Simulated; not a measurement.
# Ge4Tb2Co4, PBE: a self-consistent calculation at fixed positions

Program: an electronic-structure code (development build), plane waves with its own PAW datasets. The cell is a known structure type with other elements put in, at an estimated volume. It was generated, and needn't be a real material.

## Input

Lengths are in Å, energies in eV and positions fractional. Keys for the starting density, mixing and convergence are left out.

```yaml
crystal:
  lattice:
    - [0.0, 4.12503618, 0.0]
    - [8.25007235, 0.0, 0.0]
    - [2.06251758, 2.06251758, -5.0646959]
  atoms:
    - { symbol: Ge, position: [0.376, 0.188, 0.248] }
    - { symbol: Ge, position: [0.376, 0.688, 0.248] }
    - { symbol: Ge, position: [0.624, 0.312, 0.752] }
    - { symbol: Ge, position: [0.624, 0.812, 0.752] }
    - { symbol: Tb, position: [0.0, 0.0, 0.0] }
    - { symbol: Tb, position: [0.0, 0.5, 0.0] }
    - { symbol: Co, position: [0.75, 0.125, 0.5] }
    - { symbol: Co, position: [0.75, 0.625, 0.5] }
    - { symbol: Co, position: [0.25, 0.375, 0.5] }
    - { symbol: Co, position: [0.25, 0.875, 0.5] }
kpoints:
  mp_grid: { grid: [5, 3, 4], shift: [0.0, 0.5, 0.5] }
magnetization:
  spin_polarized: true
scf:
  occupations: { method: fermi_dirac }
hamiltonian:
  pseudopotentials: { kind: paw }
  xc: pbe
basis:
  ecutwfc: 420
```

## Result

- Free energy: -57577.5914 eV per cell, -5757.7591 eV per atom (its zero depends on the PAW datasets)
- Energy extrapolated to zero smearing: -57577.3025 eV per cell
- Valence electrons: 162
- k-points at the start of the run: 30
- Spin: collinear
- Total spin moment of the cell: about 12.8 μB

Electrons near each atom are the smooth valence density's integral over a sphere (radii in Å: Ge 1.40, Tb 1.40, Co 1.39). The spheres may overlap, only waves up to 11 Å⁻¹ are summed, and the values aren't ionic charges. The spin moments are the program's own, from other spheres that don't overlap.

| Atom | Electrons | Spin moment, μB |
|---|---|---|
| Ge 1 | 13.25 | -0.01 |
| Ge 2 | 13.25 | -0.01 |
| Ge 3 | 13.25 | -0.01 |
| Ge 4 | 13.25 | -0.01 |
| Tb 5 | 16.83 | 5.84 |
| Tb 6 | 16.83 | 5.84 |
| Co 7 | 16.72 | 0.30 |
| Co 8 | 16.72 | 0.30 |
| Co 9 | 16.72 | 0.30 |
| Co 10 | 16.72 | 0.30 |

Long-wave Fourier components of the smooth valence density, as its integral over the cell times exp(-iG·r), in electrons:

| h k l | d, Å | Re | Im |
|---|---|---|---|
| 0 0 1 | 5.065 | -29.3 | 0.00 |
| 0 2 0 | 3.820 | -4.02 | 0.00 |
| 1 0 0 | 3.820 | -4.02 | 0.00 |
| 1 0 1 | 3.820 | -4.02 | 0.00 |
| 0 2 1 | 3.820 | -4.02 | 0.00 |
| 1 2 1 | 2.917 | 10.8 | 0.00 |
| 1 -2 0 | 2.917 | 10.8 | 0.00 |
| 0 2 -1 | 2.613 | 45.1 | 0.00 |
| 1 0 2 | 2.613 | 45.1 | 0.00 |
| 1 0 -1 | 2.613 | 45.1 | 0.00 |
| 0 2 2 | 2.613 | 45.1 | 0.00 |
| 0 0 2 | 2.532 | 30.4 | 0.00 |
| 1 2 0 | 2.528 | 65.8 | 0.00 |
| 1 -2 1 | 2.528 | 65.8 | 0.00 |

This state isn't known to be the ground state. An open f shell has many self-consistent states, and a run often ends in a higher one.
